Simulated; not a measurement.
# Al4Eu2, PBE +U: a self-consistent calculation at fixed positions

Program: an electronic-structure code (development build), plane waves with its own PAW datasets. The cell is strained, with displaced atoms. It was generated, and needn't be a real material.

## Input

Lengths are in Å, energies in eV and positions fractional. Keys for the starting density, mixing and convergence are left out.

```yaml
crystal:
  lattice:
    - [0.030631, 4.176571, 4.220238]
    - [4.230041, 0.056983, 4.193885]
    - [4.222497, 4.142675, 0.064527]
  atoms:
    - { symbol: Al, position: [0.636964, 0.596276, 0.650152] }
    - { symbol: Al, position: [0.142908, 0.628726, 0.584273] }
    - { symbol: Al, position: [0.577966, 0.685715, 0.126544] }
    - { symbol: Al, position: [0.632384, 0.150687, 0.657561] }
    - { symbol: Eu, position: [0.034405, 0.013448, 0.977354], spin: 7.0 }
    - { symbol: Eu, position: [0.201041, 0.261058, 0.277616], spin: -7.0 }
kpoints:
  mp_grid: { grid: [4, 4, 4], shift: [0.0, 0.0, 0.0] }
magnetization:
  spin_polarized: true
scf:
  occupations: { method: fermi_dirac }
hamiltonian:
  pseudopotentials: { kind: paw }
  xc: pbe
  hubbard:
    projectors: all-electron-ortho-atomic
    sites: [{ species: Eu, l: f, u_eff: 5.82 }]
basis:
  ecutwfc: 420
```

## Result

- Free energy: -19683.9146 eV per cell, -3280.6524 eV per atom (its zero depends on the PAW datasets)
- Energy extrapolated to zero smearing: -19683.8725 eV per cell
- Valence electrons: 46
- k-points at the start of the run: 36
- Spin: collinear
- Total spin moment of the cell: about 0.0 μB

Electrons near each atom are the smooth valence density's integral over a sphere (radii in Å: Al 1.40, Eu 1.40). The spheres may overlap, only waves up to 11 Å⁻¹ are summed, and the values aren't ionic charges. The spin moments are the program's own, from other spheres that don't overlap.

| Atom | Electrons | Spin moment, μB |
|---|---|---|
| Al 1 | 1.95 | 0.00 |
| Al 2 | 1.97 | 0.00 |
| Al 3 | 1.97 | 0.00 |
| Al 4 | 1.99 | 0.00 |
| Eu 5 | 14.91 | 6.91 |
| Eu 6 | 14.91 | -6.92 |

Long-wave Fourier components of the smooth valence density, as its integral over the cell times exp(-iG·r), in electrons:

| h k l | d, Å | Re | Im |
|---|---|---|---|
| 1 1 1 | 4.876 | 9.64 | 9.31 |
| 1 0 0 | 4.829 | 14.4 | -13.5 |
| 0 1 0 | 4.787 | 10.1 | -12.0 |
| 0 0 1 | 4.776 | 8.66 | -8.77 |
| 0 1 1 | 4.211 | 1.75 | 3.53 |
| 1 1 0 | 4.174 | 0.30 | -6.60 |
| 1 0 1 | 4.130 | -1.19 | -2.55 |
| 1 2 1 | 2.978 | 19.1 | -2.37 |
| 2 1 1 | 2.969 | 17.9 | -0.03 |
| 1 1 2 | 2.957 | 19.1 | -1.17 |
| 1 0 -1 | 2.951 | 17.5 | 1.18 |
| 1 -1 0 | 2.941 | 18.2 | 2.44 |
| 0 1 -1 | 2.904 | 18.6 | -0.95 |
| 1 2 2 | 2.548 | 6.85 | -9.44 |

This state isn't known to be the ground state.
